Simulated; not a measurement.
# RbHg, PBE: a self-consistent calculation at fixed positions

Program: an electronic-structure code (development build), plane waves with its own PAW datasets. The cell is a known structure type with other elements put in, then strained and with its atoms displaced. It was generated, and needn't be a real material.

## Input

Lengths are in Å, energies in eV and positions fractional. Keys for the starting density, mixing and convergence are left out.

```yaml
crystal:
  lattice:
    - [4.186294, 0.016025, 0.017779]
    - [0.016025, 4.134554, 0.035513]
    - [0.017779, 0.035513, 4.109738]
  atoms:
    - { symbol: Rb, position: [0.536718, 0.538058, 0.534366] }
    - { symbol: Hg, position: [0.993536, 0.033748, 0.965962] }
kpoints:
  mp_grid: { grid: [4, 4, 5], shift: [0.0, 0.0, 0.5] }
magnetization:
  spin_polarized: false
scf:
  occupations: { method: fermi_dirac }
  lower_state_search: "off"
hamiltonian:
  pseudopotentials: { kind: paw }
  xc: pbe
basis:
  ecutwfc: 420
```

## Result

- Free energy: -17081.0197 eV per cell, -8540.5099 eV per atom (its zero depends on the PAW datasets)
- Energy extrapolated to zero smearing: -17080.9979 eV per cell
- Valence electrons: 29
- k-points at the start of the run: 42
- Spin: not polarised

Electrons near each atom are the smooth valence density's integral over a sphere (radii in Å: Rb 1.40, Hg 1.40). The spheres may overlap, only waves up to 11 Å⁻¹ are summed, and the values aren't ionic charges.

| Atom | Electrons |
|---|---|
| Rb 1 | 7.49 |
| Hg 2 | 18.54 |

Long-wave Fourier components of the smooth valence density, as its integral over the cell times exp(-iG·r), in electrons:

| h k l | d, Å | Re | Im |
|---|---|---|---|
| 1 0 0 | 4.186 | 9.91 | 1.95 |
| 0 1 0 | 4.134 | 9.55 | -1.90 |
| 0 0 1 | 4.109 | 9.49 | 4.49 |
| 1 1 0 | 2.953 | 15.8 | -3.93 |
| 1 0 1 | 2.945 | 15.6 | 1.36 |
| 0 1 1 | 2.940 | 15.9 | -1.74 |
| 1 -1 0 | 2.930 | 15.9 | 3.10 |
| 1 0 -1 | 2.920 | 16.0 | -2.17 |
| 0 1 -1 | 2.890 | 15.0 | -5.10 |
| 1 1 1 | 2.419 | 7.73 | 2.32 |
| 1 -1 -1 | 2.393 | 7.08 | -0.26 |
| 1 -1 1 | 2.379 | 5.98 | 5.03 |
| 1 1 -1 | 2.377 | 6.35 | -2.98 |
| 2 0 0 | 2.093 | 10.2 | -0.25 |

This state isn't known to be the ground state.
